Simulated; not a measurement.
# TmRh2Ge2, r2SCAN: a self-consistent calculation at fixed positions

Program: an electronic-structure code (development build), plane waves with its own PAW datasets. The cell is strained, with displaced atoms. It was generated, and needn't be a real material.

## Input

Lengths are in Å, energies in eV and positions fractional. Keys for the starting density, mixing and convergence are left out.

```yaml
crystal:
  lattice:
    - [0.059532, 4.001735, -0.005831]
    - [3.934428, 0.059532, 0.0225]
    - [1.968934, 2.037901, -4.891932]
  atoms:
    - { symbol: Tm, position: [0.004495, 0.99428, 0.002315] }
    - { symbol: Rh, position: [0.751982, 0.246884, 0.49705] }
    - { symbol: Rh, position: [0.255711, 0.748522, 0.50018] }
    - { symbol: Ge, position: [0.368578, 0.367998, 0.252503] }
    - { symbol: Ge, position: [0.653309, 0.632681, 0.74395] }
kpoints:
  mp_grid: { grid: [5, 5, 4], shift: [0.5, 0.5, 0.5] }
magnetization:
  spin_polarized: true
scf:
  occupations: { method: fermi_dirac }
hamiltonian:
  pseudopotentials: { kind: paw }
  xc: r2scan
basis:
  ecutwfc: 500
```

## Result

- Free energy: -34362.9789 eV per cell, -6872.5958 eV per atom (its zero depends on the PAW datasets)
- Energy extrapolated to zero smearing: -34362.9202 eV per cell
- Valence electrons: 85
- k-points at the start of the run: 50
- Spin: collinear
- Total spin moment of the cell: about 1.6 μB

Electrons near each atom are the smooth valence density's integral over a sphere (radii in Å: Tm 1.40, Rh 1.40, Ge 1.40). The spheres may overlap, only waves up to 11 Å⁻¹ are summed, and the values aren't ionic charges. The spin moments are the program's own, from other spheres that don't overlap.

| Atom | Electrons | Spin moment, μB |
|---|---|---|
| Tm 1 | 20.87 | 1.60 |
| Rh 2 | 16.83 | 0.00 |
| Rh 3 | 16.85 | 0.00 |
| Ge 4 | 13.88 | 0.00 |
| Ge 5 | 13.89 | 0.00 |

Long-wave Fourier components of the smooth valence density, as its integral over the cell times exp(-iG·r), in electrons:

| h k l | d, Å | Re | Im |
|---|---|---|---|
| 0 0 1 | 4.900 | -9.58 | -0.54 |
| 1 0 1 | 3.708 | 1.57 | 0.19 |
| 1 0 0 | 3.700 | 3.72 | 0.44 |
| 0 1 0 | 3.665 | 3.05 | 0.66 |
| 0 1 1 | 3.635 | 1.54 | 0.23 |
| 1 1 1 | 2.848 | 13.2 | -1.21 |
| 1 -1 0 | 2.763 | 13.3 | -1.41 |
| 1 0 2 | 2.534 | 25.1 | -1.34 |
| 0 1 -1 | 2.527 | 27.3 | 0.54 |
| 1 0 -1 | 2.526 | 27.9 | -1.30 |
| 0 1 2 | 2.499 | 26.7 | 0.36 |
| 1 1 0 | 2.469 | 28.9 | 0.13 |
| 1 1 2 | 2.456 | 33.1 | -0.24 |
| 0 0 2 | 2.450 | 14.0 | -0.48 |

This state isn't known to be the ground state. An open f shell has many self-consistent states, and a run often ends in a higher one.
